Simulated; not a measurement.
# H2Sn2Ga2Ca2, PBE with spin-orbit coupling: a self-consistent calculation at fixed positions

Program: an electronic-structure code (development build), plane waves with its own PAW datasets. The cell is strained, with displaced atoms. It was generated, and needn't be a real material.

## Input

Lengths are in Å, energies in eV and positions fractional. Keys for the starting density, mixing and convergence are left out.

```yaml
crystal:
  lattice:
    - [6.758394, 3.974172, 0.003748]
    - [-2.190399, 3.866093, 0.019683]
    - [-0.009026, 0.020537, 5.003433]
  atoms:
    - { symbol: H, position: [0.313108, 0.997901, 0.950663] }
    - { symbol: H, position: [0.838647, 0.493725, 0.960914] }
    - { symbol: Sn, position: [0.150969, 0.50318, 0.430354] }
    - { symbol: Sn, position: [0.666857, 0.060607, 0.437894] }
    - { symbol: Ga, position: [0.323514, 0.015482, 0.600267] }
    - { symbol: Ga, position: [0.817526, 0.501272, 0.613479] }
    - { symbol: Ca, position: [0.003527, 0.025687, 0.016465] }
    - { symbol: Ca, position: [0.475523, 0.466928, 0.97095] }
kpoints:
  mp_grid: { grid: [3, 4, 4], shift: [0.0, 0.5, 0.0] }
magnetization:
  noncollinear: true
  spin_orbit: true
scf:
  occupations: { method: fermi_dirac }
hamiltonian:
  pseudopotentials: { kind: paw_fr }
  xc: pbe
basis:
  ecutwfc: 420
```

## Result

- Free energy: -23287.0701 eV per cell, -2910.8838 eV per atom (its zero depends on the PAW datasets)
- Energy extrapolated to zero smearing: -23287.0647 eV per cell
- Valence electrons: 76
- k-points at the start of the run: 24
- Spin: spinor wavefunctions, with every site's spin moment under 0.01 μB

Electrons near each atom are the smooth valence density's integral over a sphere (radii in Å: H 0.66, Sn 1.40, Ga 1.40, Ca 1.40). The spheres may overlap, only waves up to 11 Å⁻¹ are summed, and the values aren't ionic charges.

| Atom | Electrons |
|---|---|
| H 1 | 0.65 |
| H 2 | 0.64 |
| Sn 3 | 12.33 |
| Sn 4 | 12.34 |
| Ga 5 | 12.09 |
| Ga 6 | 12.15 |
| Ca 7 | 8.35 |
| Ca 8 | 8.35 |

Long-wave Fourier components of the smooth valence density, as its integral over the cell times exp(-iG·r), in electrons:

| h k l | d, Å | Re | Im |
|---|---|---|---|
| 1 0 0 | 7.839 | 0.90 | -0.74 |
| 0 0 1 | 5.003 | -21.2 | 5.91 |
| 0 1 0 | 4.443 | -0.76 | -7.43 |
| 1 0 1 | 4.219 | -0.51 | -4.11 |
| 1 0 -1 | 4.216 | 0.77 | 0.94 |
| 2 0 0 | 3.920 | -9.12 | 0.90 |
| 1 1 0 | 3.892 | -4.75 | -0.29 |
| 1 -1 0 | 3.839 | -9.07 | -5.76 |
| 0 1 1 | 3.337 | -0.47 | -0.35 |
| 0 1 -1 | 3.308 | 0.63 | 3.00 |
| 2 0 1 | 3.087 | 9.91 | 0.89 |
| 1 1 1 | 3.084 | 38.4 | -4.17 |
| 2 0 -1 | 3.084 | 41.2 | 9.51 |
| 1 1 -1 | 3.060 | 6.30 | 1.24 |

This state isn't known to be the ground state.
